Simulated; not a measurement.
# Sm2O2I2, PBE with spin-orbit coupling: a self-consistent calculation at fixed positions

Program: an electronic-structure code (development build), plane waves with its own PAW datasets. The cell is a known structure type with other elements put in, at an estimated volume. It was generated, and needn't be a real material.

## Input

Lengths are in Å, energies in eV and positions fractional. Keys for the starting density, mixing and convergence are left out.

```yaml
crystal:
  lattice:
    - [4.064077, 0.0, 0.0]
    - [0.0, 4.064077, 0.0]
    - [0.0, 0.0, 9.21908]
  atoms:
    - { symbol: Sm, position: [0.0, 0.5, 0.13], spin: 5, spin_axis: [0.0, 0.0, 1.0] }
    - { symbol: Sm, position: [0.5, 0.0, 0.87], spin: 5, spin_axis: [0.0, 0.0, 1.0] }
    - { symbol: O, position: [0.0, 0.0, 0.0] }
    - { symbol: O, position: [0.5, 0.5, 0.0] }
    - { symbol: I, position: [0.0, 0.5, 0.67] }
    - { symbol: I, position: [0.5, 0.0, 0.33] }
kpoints:
  mp_grid: { grid: [5, 5, 2], shift: [0.0, 0.0, 0.0] }
magnetization:
  noncollinear: true
  spin_orbit: true
scf:
  occupations: { method: cold, width: 0.0324 }
hamiltonian:
  pseudopotentials: { kind: paw_fr }
  xc: pbe
basis:
  ecutwfc: 420
```

## Result

- Free energy: -32682.3483 eV per cell, -5447.0580 eV per atom (its zero depends on the PAW datasets)
- Energy extrapolated to zero smearing: -32682.3477 eV per cell
- Valence electrons: 78
- k-points at the start of the run: 12
- Spin: spinor wavefunctions
- Total spin moment of the cell: about (0.0, 0.0, 9.9) μB

Electrons near each atom are the smooth valence density's integral over a sphere (radii in Å: Sm 1.40, O 0.95, I 1.40). The spheres may overlap, only waves up to 11 Å⁻¹ are summed, and the values aren't ionic charges. The spin moments are the program's own, under a smooth weight round each atom that overlaps its neighbours', so an atom can show some of a neighbour's spin and they needn't add up to the total.

| Atom | Electrons | Spin moment (x, y, z), μB |
|---|---|---|
| Sm 1 | 13.67 | 0.00, 0.00, 4.88 |
| Sm 2 | 13.67 | 0.00, 0.00, 4.88 |
| O 3 | 5.66 | 0.00, 0.00, -0.02 |
| O 4 | 5.66 | 0.00, 0.00, -0.02 |
| I 5 | 15.12 | 0.00, 0.00, -0.04 |
| I 6 | 15.12 | 0.00, 0.00, -0.04 |

Long-wave Fourier components of the smooth valence density, as its integral over the cell times exp(-iG·r), in electrons:

| h k l | d, Å | Re | Im |
|---|---|---|---|
| 0 0 1 | 9.219 | 16.5 | 0.00 |
| 0 0 2 | 4.609 | -4.87 | 0.00 |
| 0 1 1 | 3.719 | 0.00 | -5.89 |
| 0 1 -1 | 3.719 | 0.00 | 5.89 |
| 1 0 1 | 3.719 | 0.00 | 5.89 |
| 1 0 -1 | 3.719 | 0.00 | -5.89 |
| 0 0 3 | 3.073 | 16.1 | 0.00 |
| 0 1 2 | 3.048 | 0.00 | 34.9 |
| 0 1 -2 | 3.048 | 0.00 | -34.9 |
| 1 0 2 | 3.048 | 0.00 | -34.9 |
| 1 0 -2 | 3.048 | 0.00 | 34.9 |
| 1 1 0 | 2.874 | -27.2 | 0.00 |
| 1 -1 0 | 2.874 | -27.2 | 0.00 |
| 1 1 1 | 2.744 | 6.63 | 0.00 |

This state isn't known to be the ground state. An open f shell has many self-consistent states, and a run often ends in a higher one.
